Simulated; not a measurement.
# Pt2Si2Sm2, PBE: a self-consistent calculation at fixed positions

Program: an electronic-structure code (development build), plane waves with its own PAW datasets. The cell is a known structure type with other elements put in, at an estimated volume. It was generated, and needn't be a real material.

## Input

Lengths are in Å, energies in eV and positions fractional. Keys for the starting density, mixing and convergence are left out.

```yaml
crystal:
  lattice:
    - [4.247033, 0.0, 0.0]
    - [-2.123517, 3.678043, 0.0]
    - [0.0, 0.0, 7.782676]
  atoms:
    - { symbol: Pt, position: [0.3333, 0.6667, 0.25] }
    - { symbol: Pt, position: [0.6666, 0.3333, 0.75] }
    - { symbol: Si, position: [0.3333, 0.6667, 0.75] }
    - { symbol: Si, position: [0.6666, 0.3333, 0.25] }
    - { symbol: Sm, position: [0.0, 0.0, 0.0] }
    - { symbol: Sm, position: [0.0, 0.0, 0.5] }
kpoints:
  mp_grid: { grid: [5, 5, 3], shift: [0.0, 0.0, 0.0] }
magnetization:
  spin_polarized: false
scf:
  occupations: { method: fermi_dirac }
  lower_state_search: "off"
hamiltonian:
  pseudopotentials: { kind: paw }
  xc: pbe
basis:
  ecutwfc: 420
```

## Result

- Free energy: -42804.4100 eV per cell, -7134.0683 eV per atom (its zero depends on the PAW datasets)
- Energy extrapolated to zero smearing: -42803.6670 eV per cell
- Valence electrons: 76
- k-points at the start of the run: 18
- Spin: not polarised

Electrons near each atom are the smooth valence density's integral over a sphere (radii in Å: Pt 1.40, Si 1.40, Sm 1.40). The spheres may overlap, only waves up to 11 Å⁻¹ are summed, and the values aren't ionic charges.

| Atom | Electrons |
|---|---|
| Pt 1 | 17.16 |
| Pt 2 | 17.16 |
| Si 3 | 3.59 |
| Si 4 | 3.59 |
| Sm 5 | 13.71 |
| Sm 6 | 13.71 |

Long-wave Fourier components of the smooth valence density, as the integral over the cell of the density times exp(-iG·r), in electrons:

| h k l | d, Å | Re | Im |
|---|---|---|---|
| 0 0 2 | 3.891 | -8.74 | 0.00 |
| 0 1 0 | 3.678 | 6.12 | 0.00 |
| 1 0 0 | 3.678 | 6.11 | 0.00 |
| 1 -1 0 | 3.678 | 6.11 | 0.00 |
| 0 1 1 | 3.325 | 18.1 | 0.00 |
| 0 1 -1 | 3.325 | -18.1 | 0.00 |
| 1 0 1 | 3.325 | -18.1 | -0.01 |
| 1 0 -1 | 3.325 | 18.1 | 0.01 |
| 1 -1 1 | 3.325 | 18.1 | 0.01 |
| 1 -1 -1 | 3.325 | -18.1 | -0.01 |
| 0 1 2 | 2.673 | 25.6 | 0.00 |
| 0 1 -2 | 2.673 | 25.6 | 0.00 |
| 1 0 2 | 2.673 | 25.6 | 0.00 |
| 1 0 -2 | 2.673 | 25.6 | 0.00 |

This state isn't known to be the ground state. Spin polarisation was switched off, and a magnetic state may lie much lower.
